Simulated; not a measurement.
# EuF4, a composed functional: a self-consistent calculation at fixed positions

Program: an electronic-structure code (development build), plane waves with its own PAW datasets. The system is an isolated atom, molecule or cluster in a periodic box.

## Input

Lengths are in Å, energies in eV and positions fractional. Keys for the starting density, mixing and convergence are left out.

```yaml
crystal:
  lattice:
    - [13.453286, 0.0, 0.0]
    - [0.0, 13.451784, 0.0]
    - [0.0, 0.0, 13.19994]
  atoms:
    - { symbol: Eu, position: [0.511399104, 0.481503551, 0.543866227] }
    - { symbol: F, position: [0.636771149, 0.363269415, 0.570381018] }
    - { symbol: F, position: [0.566205123, 0.636730585, 0.609878823] }
    - { symbol: F, position: [0.363228851, 0.432805515, 0.629799707] }
    - { symbol: F, position: [0.478639129, 0.496426721, 0.370200293] }
kpoints:
  mp_grid: { grid: [1, 1, 1], shift: [0.0, 0.0, 0.0] }
magnetization:
  spin_polarized: false
scf:
  occupations: { method: fermi_dirac }
  lower_state_search: "off"
hamiltonian:
  pseudopotentials: { kind: paw }
  xc:
    exchange: { pbe: { weight: 1.0, kappa: 0.474, mu: 0.208 } }
    correlation: lyp
total_charge: 1
basis:
  ecutwfc: 420
```

## Result

- Free energy: -11940.8209 eV per cell, -2388.1642 eV per atom (its zero depends on the PAW datasets)
- Energy extrapolated to zero smearing: -11940.3743 eV per cell
- Valence electrons: 44
- k-points at the start of the run: 1
- Spin: not polarised

Electrons near each atom are the smooth valence density's integral over a sphere (radii in Å: Eu 1.40, F 0.96). The spheres may overlap, only waves up to 11 Å⁻¹ are summed, and the values aren't ionic charges.

| Atom | Electrons |
|---|---|
| Eu 1 | 14.31 |
| F 2 | 6.42 |
| F 3 | 6.41 |
| F 4 | 6.40 |
| F 5 | 6.42 |

Long-wave Fourier components of the smooth valence density, as its integral over the cell times exp(-iG·r), in electrons:

| h k l | d, Å | Re | Im |
|---|---|---|---|
| 1 0 0 | 13.453 | -37.6 | 2.98 |
| 0 1 0 | 13.452 | -37.6 | -4.78 |
| 0 0 1 | 13.200 | -35.9 | 11.6 |
| 1 1 0 | 9.512 | 32.4 | 1.74 |
| 1 -1 0 | 9.512 | 32.8 | -2.91 |
| 1 0 1 | 9.422 | 29.6 | -11.9 |
| 1 0 -1 | 9.422 | 32.0 | 4.55 |
| 0 1 1 | 9.421 | 31.9 | -3.94 |
| 0 1 -1 | 9.421 | 29.3 | 12.7 |
| 1 1 1 | 7.717 | -27.3 | 3.78 |
| 1 1 -1 | 7.717 | -27.3 | -5.35 |
| 1 -1 1 | 7.717 | -26.0 | 10.8 |
| 1 -1 -1 | 7.717 | -26.4 | -2.96 |
| 2 0 0 | 6.727 | 22.8 | -5.17 |

This state isn't known to be the ground state.
